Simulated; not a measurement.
# HCs2Cl6, r2SCAN: a self-consistent calculation at fixed positions

Program: an electronic-structure code (development build), plane waves with its own PAW datasets. The cell is a known structure type with other elements put in, then strained and with its atoms displaced. It was generated, and needn't be a real material.

## Input

Lengths are in Å, energies in eV and positions fractional. Keys for the starting density, mixing and convergence are left out.

```yaml
crystal:
  lattice:
    - [0.005141, 5.090638, 5.13495]
    - [5.114646, 0.010623, 5.129468]
    - [5.088582, 5.059092, 0.036688]
  atoms:
    - { symbol: H, position: [0.963108, 0.99021, 0.025019] }
    - { symbol: Cs, position: [0.269362, 0.259074, 0.255145] }
    - { symbol: Cs, position: [0.761257, 0.760354, 0.724911] }
    - { symbol: Cl, position: [0.239917, 0.763606, 0.781122] }
    - { symbol: Cl, position: [0.736778, 0.236723, 0.734024] }
    - { symbol: Cl, position: [0.762472, 0.211127, 0.245137] }
    - { symbol: Cl, position: [0.256803, 0.759645, 0.247626] }
    - { symbol: Cl, position: [0.762676, 0.78875, 0.251839] }
    - { symbol: Cl, position: [0.274597, 0.239359, 0.752198] }
kpoints:
  mp_grid: { grid: [3, 3, 3], shift: [0.5, 0.5, 0.0] }
magnetization:
  spin_polarized: false
scf:
  occupations: { method: fermi_dirac }
  lower_state_search: "off"
hamiltonian:
  pseudopotentials: { kind: paw }
  xc: r2scan
basis:
  ecutwfc: 500
```

## Result

- Free energy: -17894.4749 eV per cell, -1988.2750 eV per atom (its zero depends on the PAW datasets)
- Energy extrapolated to zero smearing: -17894.2108 eV per cell
- Valence electrons: 61
- k-points at the start of the run: 14
- Spin: not polarised

Electrons near each atom are the smooth valence density's integral over a sphere (radii in Å: H 0.66, Cs 1.40, Cl 1.28). The spheres may overlap, only waves up to 11 Å⁻¹ are summed, and the values aren't ionic charges.

| Atom | Electrons |
|---|---|
| H 1 | 0.33 |
| Cs 2 | 6.69 |
| Cs 3 | 6.69 |
| Cl 4 | 6.00 |
| Cl 5 | 6.00 |
| Cl 6 | 6.01 |
| Cl 7 | 5.99 |
| Cl 8 | 6.03 |
| Cl 9 | 5.99 |

Long-wave Fourier components of the smooth valence density, as its integral over the cell times exp(-iG·r), in electrons:

| h k l | d, Å | Re | Im |
|---|---|---|---|
| 1 1 1 | 5.902 | 3.91 | -0.55 |
| 1 0 0 | 5.894 | 0.04 | 0.21 |
| 0 1 0 | 5.886 | 5.39 | 0.06 |
| 0 0 1 | 5.846 | 0.34 | -0.31 |
| 1 1 0 | 5.114 | 0.26 | 5.45 |
| 0 1 1 | 5.099 | 0.18 | -0.40 |
| 1 0 1 | 5.069 | 0.00 | -2.82 |
| 1 2 1 | 3.622 | 0.87 | 1.67 |
| 2 1 1 | 3.615 | 0.48 | 0.44 |
| 1 -1 0 | 3.603 | 0.11 | 0.23 |
| 1 0 -1 | 3.600 | 0.12 | -1.12 |
| 1 1 2 | 3.588 | 0.28 | -2.68 |
| 0 1 -1 | 3.585 | -0.07 | 1.56 |
| 2 2 1 | 3.091 | -2.07 | 1.02 |

This state isn't known to be the ground state.
